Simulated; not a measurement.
# V2F4, r2SCAN +U: a self-consistent calculation at fixed positions

Program: an electronic-structure code (development build), plane waves with its own PAW datasets. The cell is a known structure type with other elements put in, at an estimated volume. It was generated, and needn't be a real material.

## Input

Lengths are in Å, energies in eV and positions fractional. Keys for the starting density, mixing and convergence are left out.

```yaml
crystal:
  lattice:
    - [4.8962582, 0.0, 0.0]
    - [0.0, 4.8962582, 0.0]
    - [0.0, 0.0, 3.32595525]
  atoms:
    - { symbol: V, position: [0.0, 0.0, 0.0] }
    - { symbol: V, position: [0.5, 0.5, 0.5] }
    - { symbol: F, position: [0.3053, 0.3053, 0.0] }
    - { symbol: F, position: [0.1947, 0.8053, 0.5] }
    - { symbol: F, position: [0.6947, 0.6947, 0.0] }
    - { symbol: F, position: [0.8053, 0.1947, 0.5] }
kpoints:
  mp_grid: { grid: [4, 4, 5], shift: [0.5, 0.5, 0.5] }
magnetization:
  spin_polarized: true
scf:
  occupations: { method: fermi_dirac, width: 0.0171 }
hamiltonian:
  pseudopotentials: { kind: paw }
  xc: r2scan
  hubbard:
    projectors: all-electron-ortho-atomic
    sites: [{ species: V, l: d, u_eff: 6.42 }]
basis:
  ecutwfc: 500
```

## Result

- Free energy: -9077.1521 eV per cell, -1512.8587 eV per atom (its zero depends on the PAW datasets)
- Energy extrapolated to zero smearing: -9077.1521 eV per cell
- Valence electrons: 54
- k-points at the start of the run: 9
- Spin: collinear
- Total spin moment of the cell: about 6.0 μB

Electrons near each atom are the smooth valence density's integral over a sphere (radii in Å: V 1.40, F 0.96). The spheres may overlap, only waves up to 11 Å⁻¹ are summed, and the values aren't ionic charges. The spin moments are the program's own, from other spheres that don't overlap.

| Atom | Electrons | Spin moment, μB |
|---|---|---|
| V 1 | 11.95 | 2.34 |
| V 2 | 11.95 | 2.34 |
| F 3 | 6.79 | 0.01 |
| F 4 | 6.79 | 0.01 |
| F 5 | 6.79 | 0.01 |
| F 6 | 6.79 | 0.01 |

Long-wave Fourier components of the smooth valence density, as its integral over the cell times exp(-iG·r), in electrons:

| h k l | d, Å | Re | Im |
|---|---|---|---|
| 1 1 0 | 3.462 | 20.8 | 0.00 |
| 1 -1 0 | 3.462 | 20.8 | 0.00 |
| 0 1 1 | 2.751 | 8.55 | 0.00 |
| 0 1 -1 | 2.751 | 8.55 | 0.00 |
| 1 0 1 | 2.751 | 8.55 | 0.00 |
| 1 0 -1 | 2.751 | 8.55 | 0.00 |
| 0 2 0 | 2.448 | -0.50 | 0.00 |
| 2 0 0 | 2.448 | -0.50 | 0.00 |
| 1 1 1 | 2.398 | -16.9 | 0.00 |
| 1 1 -1 | 2.398 | -16.9 | 0.00 |
| 1 -1 1 | 2.398 | 16.9 | 0.00 |
| 1 -1 -1 | 2.398 | 16.9 | 0.00 |
| 1 2 0 | 2.190 | 10.6 | 0.00 |
| 1 -2 0 | 2.190 | -10.6 | 0.00 |

This state isn't known to be the ground state.
